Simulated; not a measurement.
# TaCuN2, r2SCAN +U: a self-consistent calculation at fixed positions

Program: an electronic-structure code (development build), plane waves with its own PAW datasets. The cell is a slab in vacuum. It was generated, and needn't be a real material.

## Input

Lengths are in Å, energies in eV and positions fractional. Keys for the starting density, mixing and convergence are left out.

```yaml
crystal:
  lattice:
    - [3.084516, 0.0, 0.0]
    - [0.110674, 6.129894, 0.0]
    - [0.0, 0.0, 19.18755697]
  atoms:
    - { symbol: Ta, position: [0.03877, 0.641841, 0.55512377] }
    - { symbol: Cu, position: [0.542811, 0.096222, 0.55700457] }
    - { symbol: "N", position: [0.049462, 0.668212, 0.44299543] }
    - { symbol: "N", position: [0.553714, 0.444301, 0.5220627] }
kpoints:
  mp_grid: { grid: [6, 3, 1], shift: [0.5, 0.0, 0.0] }
magnetization:
  spin_polarized: true
scf:
  occupations: { method: fermi_dirac, width: 0.0244 }
hamiltonian:
  pseudopotentials: { kind: paw }
  xc: r2scan
  hubbard: { projectors: atomic, sites: [{ species: Cu, l: d, u_eff: 6.04 }] }
efield:
  axis: 3
  dipole_correction: true
basis:
  ecutwfc: 500
```

## Result

- Free energy: -17338.0510 eV per cell, -4334.5127 eV per atom (its zero depends on the PAW datasets)
- Energy extrapolated to zero smearing: -17338.0510 eV per cell
- Valence electrons: 42
- k-points at the start of the run: 9
- Spin: collinear
- Total spin moment of the cell: about 2.0 μB

Electrons near each atom are the smooth valence density's integral over a sphere (radii in Å: Ta 1.40, Cu 1.40, N 1.02). The spheres may overlap, only waves up to 11 Å⁻¹ are summed, and the values aren't ionic charges. The spin moments are the program's own, from other spheres that don't overlap.

| Atom | Electrons | Spin moment, μB |
|---|---|---|
| Ta 1 | 11.15 | -0.10 |
| Cu 2 | 18.09 | 0.02 |
| N 3 | 4.28 | 1.48 |
| N 4 | 4.75 | 0.20 |

Eigenvalues of the Hubbard occupation matrices (spin up; spin down):

- Cu 2 3d: 0.98 0.99 0.99 1.00 1.00; 0.98 0.99 0.99 1.00 1.00

Long-wave Fourier components of the smooth valence density, as the integral over the cell of the density times exp(-iG·r), in electrons:

| h k l | d, Å | Re | Im |
|---|---|---|---|
| 0 0 1 | 19.188 | -39.2 | 9.79 |
| 0 0 2 | 9.594 | 31.3 | -17.8 |
| 0 0 3 | 6.396 | -20.3 | 22.7 |
| 0 1 0 | 6.130 | 1.39 | 0.59 |
| 0 1 1 | 5.839 | 1.27 | 2.69 |
| 0 1 -1 | 5.839 | -3.47 | -3.51 |
| 0 1 2 | 5.165 | -4.19 | -5.73 |
| 0 1 -2 | 5.165 | 4.71 | 5.66 |
| 0 0 4 | 4.797 | 8.33 | -24.3 |
| 0 1 3 | 4.426 | 7.02 | 7.86 |
| 0 1 -3 | 4.426 | -4.93 | -6.87 |
| 0 0 5 | 3.837 | 2.62 | 22.6 |
| 0 1 4 | 3.778 | -9.36 | -8.59 |
| 0 1 -4 | 3.778 | 4.06 | 7.16 |

This state isn't known to be the ground state.
